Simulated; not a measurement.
# CH4, a composed functional: a self-consistent calculation at fixed positions

Program: an electronic-structure code (development build), plane waves with its own PAW datasets. The system is an isolated atom, molecule or cluster in a periodic box.

## Input

Lengths are in Å, energies in eV and positions fractional. Keys for the starting density, mixing and convergence are left out.

```yaml
crystal:
  lattice:
    - [9.236075, 0.0, 0.0]
    - [0.0, 9.199369, 0.0]
    - [0.0, 0.0, 9.295823]
  atoms:
    - { symbol: C, position: [0.486010789, 0.465610224, 0.517793644] }
    - { symbol: H, position: [0.588036515, 0.429469733, 0.527102235] }
    - { symbol: H, position: [0.485164863, 0.586392782, 0.549054648] }
    - { symbol: H, position: [0.448535982, 0.458377652, 0.409315602] }
    - { symbol: H, position: [0.411963485, 0.413607218, 0.590684398] }
kpoints:
  mp_grid: { grid: [1, 1, 1], shift: [0, 0, 0] }
magnetization:
  spin_polarized: false
scf:
  occupations: { method: fixed }
hamiltonian:
  pseudopotentials: { kind: paw }
  xc: { exchange: pbesol, correlation: pbesol, exx: { coeff: 0.439 } }
basis:
  ecutwfc: 420
```

## Result

- Free energy: -313.5883 eV per cell, -62.7177 eV per atom (its zero depends on the PAW datasets)
- Valence electrons: 8
- k-points at the start of the run: 1
- Spin: not polarised

Electrons near each atom are the smooth valence density's integral over a sphere (radii in Å: C 1.06, H 0.66). The spheres may overlap, only waves up to 11 Å⁻¹ are summed, and the values aren't ionic charges.

| Atom | Electrons |
|---|---|
| C 1 | 4.69 |
| H 2 | 0.99 |
| H 3 | 0.81 |
| H 4 | 0.90 |
| H 5 | 0.89 |

Long-wave Fourier components of the smooth valence density, as its integral over the cell times exp(-iG·r), in electrons:

| h k l | d, Å | Re | Im |
|---|---|---|---|
| 0 0 1 | 9.296 | -7.24 | 0.87 |
| 1 0 0 | 9.236 | -7.27 | -0.72 |
| 0 1 0 | 9.199 | -7.12 | -1.46 |
| 1 0 1 | 6.552 | 6.67 | -0.18 |
| 1 0 -1 | 6.552 | 6.51 | 1.34 |
| 0 1 1 | 6.539 | 6.59 | 0.58 |
| 0 1 -1 | 6.539 | 6.32 | 2.02 |
| 1 1 0 | 6.518 | 6.34 | 1.90 |
| 1 -1 0 | 6.518 | 6.63 | -0.63 |
| 1 1 1 | 5.337 | -5.94 | -1.05 |
| 1 1 -1 | 5.337 | -5.64 | -2.23 |
| 1 -1 1 | 5.337 | -5.94 | 1.29 |
| 1 -1 -1 | 5.337 | -6.03 | -0.06 |
| 0 0 2 | 4.648 | 5.36 | -1.45 |

This state isn't known to be the ground state.
